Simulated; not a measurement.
# Ga, r2SCAN: a self-consistent calculation at fixed positions

Program: an electronic-structure code (development build), plane waves with its own PAW datasets. The cell is a known structure type with other elements put in, then strained and with its atoms displaced. It was generated, and needn't be a real material.

## Input

Lengths are in Å, energies in eV and positions fractional. Keys for the starting density, mixing and convergence are left out.

```yaml
crystal:
  lattice:
    - [0.069746, 2.236305, 2.184149]
    - [2.264328, 0.070131, 2.183764]
    - [2.354361, 2.325953, -0.019902]
  atoms:
    - { symbol: Ga, position: [0.017416, 0.950154, 0.990387] }
kpoints:
  mp_grid: { grid: [7, 7, 7], shift: [0.5, 0.5, 0.5] }
magnetization:
  spin_polarized: false
scf:
  occupations: { method: fermi_dirac }
  lower_state_search: "off"
hamiltonian:
  pseudopotentials: { kind: paw }
  xc: r2scan
basis:
  ecutwfc: 500
```

## Result

- Free energy: -3790.0116 eV per cell, -3790.0116 eV per atom (its zero depends on the PAW datasets)
- Energy extrapolated to zero smearing: -3790.0073 eV per cell
- Valence electrons: 13
- k-points at the start of the run: 172
- Spin: not polarised

Electrons near each atom are the smooth valence density's integral over a sphere (radii in Å: Ga 1.40). The spheres may overlap, only waves up to 11 Å⁻¹ are summed, and the values aren't ionic charges.

| Atom | Electrons |
|---|---|
| Ga 1 | 11.73 |

Long-wave Fourier components of the smooth valence density, as its integral over the cell times exp(-iG·r), in electrons:

| h k l | d, Å | Re | Im |
|---|---|---|---|
| 0 0 1 | 2.658 | 8.42 | 0.51 |
| 1 1 1 | 2.626 | 8.08 | 2.18 |
| 1 0 0 | 2.523 | 8.10 | -0.89 |
| 0 1 0 | 2.523 | 7.76 | 2.51 |
| 0 1 1 | 2.270 | 7.08 | 2.77 |
| 1 0 1 | 2.242 | 7.52 | -0.37 |
| 1 1 0 | 2.194 | 7.26 | 1.50 |
| 1 1 2 | 1.655 | 5.64 | 1.90 |
| 1 0 -1 | 1.584 | 5.63 | -0.96 |
| 0 1 -1 | 1.575 | 5.50 | 1.42 |
| 1 2 1 | 1.571 | 4.75 | 3.09 |
| 2 1 1 | 1.562 | 5.57 | 0.87 |
| 1 -1 0 | 1.542 | 5.07 | -2.28 |
| 0 1 2 | 1.395 | 4.53 | 2.10 |

This state isn't known to be the ground state.
